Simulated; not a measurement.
# Pb2F2Br2Cl, a composed functional: a self-consistent calculation at fixed positions

Program: an electronic-structure code (development build), plane waves with its own PAW datasets. The cell is a crystal's, with a point defect. It was generated, and needn't be a real material.

## Input

Lengths are in Å, energies in eV and positions fractional. Keys for the starting density, mixing and convergence are left out.

```yaml
crystal:
  lattice:
    - [4.381985, -0.024587, -0.034686]
    - [-0.024587, 4.494236, 0.054598]
    - [-0.062983, 0.099138, 8.252288]
  atoms:
    - { symbol: Pb, position: [0.009302, 0.498954, 0.178857] }
    - { symbol: Pb, position: [0.487714, 0.987336, 0.817109] }
    - { symbol: F, position: [0.003933, 0.993098, 0.002096] }
    - { symbol: F, position: [0.497774, 0.475025, 0.980527] }
    - { symbol: Br, position: [0.997425, 0.49842, 0.647916] }
    - { symbol: Br, position: [0.493656, 0.022116, 0.345084] }
    - { symbol: Cl, position: [0.927796, 0.982126, 0.535157] }
kpoints:
  mp_grid: { grid: [4, 4, 3], shift: [0.5, 0.0, 0.0] }
magnetization:
  spin_polarized: false
scf:
  occupations: { method: fermi_dirac, width: 0.0253 }
  lower_state_search: "off"
hamiltonian:
  pseudopotentials: { kind: paw }
  xc: { exchange: b88, correlation: lyp }
basis:
  ecutwfc: 420
```

## Result

- Free energy: -32165.7983 eV per cell, -4595.1140 eV per atom (its zero depends on the PAW datasets)
- Energy extrapolated to zero smearing: -32165.7939 eV per cell
- Valence electrons: 63
- k-points at the start of the run: 24
- Spin: not polarised

Electrons near each atom are the smooth valence density's integral over a sphere (radii in Å: Pb 1.40, F 0.96, Br 1.40, Cl 1.28). The spheres may overlap, only waves up to 11 Å⁻¹ are summed, and the values aren't ionic charges.

| Atom | Electrons |
|---|---|
| Pb 1 | 11.67 |
| Pb 2 | 11.70 |
| F 3 | 6.64 |
| F 4 | 6.64 |
| Br 5 | 6.14 |
| Br 6 | 6.11 |
| Cl 7 | 6.34 |

Long-wave Fourier components of the smooth valence density, as its integral over the cell times exp(-iG·r), in electrons:

| h k l | d, Å | Re | Im |
|---|---|---|---|
| 0 0 1 | 8.250 | 10.7 | 2.09 |
| 0 1 0 | 4.493 | 5.20 | -0.16 |
| 1 0 0 | 4.381 | 4.47 | 0.47 |
| 0 0 2 | 4.125 | 1.35 | -1.17 |
| 0 1 1 | 3.986 | -5.73 | 9.58 |
| 0 1 -1 | 3.907 | -3.28 | -10.6 |
| 1 0 -1 | 3.894 | -3.43 | 7.11 |
| 1 0 1 | 3.845 | -4.35 | -12.3 |
| 1 -1 0 | 3.154 | -6.92 | -0.02 |
| 1 1 0 | 3.120 | -7.13 | 2.45 |
| 0 1 2 | 3.076 | 3.16 | 13.7 |
| 1 0 -2 | 3.027 | 2.60 | 21.6 |
| 0 1 -2 | 3.003 | 2.58 | -14.1 |
| 1 0 2 | 2.981 | 4.43 | -17.5 |

This state isn't known to be the ground state.
